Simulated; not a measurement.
# B4Si2O6, PBE: a self-consistent calculation at fixed positions

Program: an electronic-structure code (development build), plane waves with its own PAW datasets. The cell is disordered. It was generated, and needn't be a real material.

## Input

Lengths are in Å, energies in eV and positions fractional. Keys for the starting density, mixing and convergence are left out.

```yaml
crystal:
  lattice:
    - [5.313884, -0.776334, -0.228449]
    - [-0.424654, 5.007028, -0.412719]
    - [-0.551553, -0.946884, 4.119183]
  atoms:
    - { symbol: B, position: [0.185665, 0.383402, 0.583298] }
    - { symbol: B, position: [0.547851, 0.500479, 0.928425] }
    - { symbol: B, position: [0.094844, 0.551426, 0.192585] }
    - { symbol: B, position: [0.82425, 0.300869, 0.733717] }
    - { symbol: Si, position: [0.871649, 0.899097, 0.336949] }
    - { symbol: Si, position: [0.459294, 0.901709, 0.554126] }
    - { symbol: O, position: [0.838412, 0.955247, 0.855543] }
    - { symbol: O, position: [0.249776, 0.077748, 0.22786] }
    - { symbol: O, position: [0.175342, 0.08381, 0.797907] }
    - { symbol: O, position: [0.985472, 0.668368, 0.666147] }
    - { symbol: O, position: [0.484656, 0.45718, 0.36218] }
    - { symbol: O, position: [0.316971, 0.759193, 0.951452] }
kpoints:
  mp_grid: { grid: [4, 4, 5], shift: [0.0, 0.0, 0.5] }
magnetization:
  spin_polarized: false
scf:
  occupations: { method: fermi_dirac }
  lower_state_search: "off"
hamiltonian:
  pseudopotentials: { kind: paw }
  xc: pbe
basis:
  ecutwfc: 420
```

## Result

- Free energy: -5272.0666 eV per cell, -439.3389 eV per atom (its zero depends on the PAW datasets)
- Energy extrapolated to zero smearing: -5271.9976 eV per cell
- Valence electrons: 56
- k-points at the start of the run: 42
- Spin: not polarised

Electrons near each atom are the smooth valence density's integral over a sphere (radii in Å: B 1.15, Si 1.40, O 0.95). The spheres may overlap, only waves up to 11 Å⁻¹ are summed, and the values aren't ionic charges.

| Atom | Electrons |
|---|---|
| B 1 | 2.56 |
| B 2 | 2.32 |
| B 3 | 2.43 |
| B 4 | 2.53 |
| Si 5 | 3.49 |
| Si 6 | 3.38 |
| O 7 | 5.58 |
| O 8 | 5.50 |
| O 9 | 5.52 |
| O 10 | 5.51 |
| O 11 | 5.48 |
| O 12 | 5.55 |

Long-wave Fourier components of the smooth valence density, as its integral over the cell times exp(-iG·r), in electrons:

| h k l | d, Å | Re | Im |
|---|---|---|---|
| 1 0 0 | 5.116 | 3.95 | -9.81 |
| 0 1 0 | 4.638 | 4.29 | 4.65 |
| 1 -1 0 | 4.038 | 7.27 | -4.57 |
| 0 0 1 | 3.985 | 2.12 | 6.51 |
| 0 1 -1 | 3.684 | 10.2 | -0.96 |
| 1 0 -1 | 3.535 | 4.37 | -11.4 |
| 1 1 0 | 3.042 | 4.02 | -0.45 |
| 1 -1 1 | 3.019 | -3.33 | 0.36 |
| 1 1 -1 | 2.961 | 6.14 | -3.95 |
| 1 0 1 | 2.859 | -3.17 | 6.16 |
| 1 -1 -1 | 2.683 | -0.11 | 5.05 |
| 0 1 1 | 2.624 | 2.27 | 6.43 |
| 2 -1 0 | 2.560 | -7.06 | -1.53 |
| 2 0 0 | 2.558 | -2.57 | 4.11 |

This state isn't known to be the ground state.
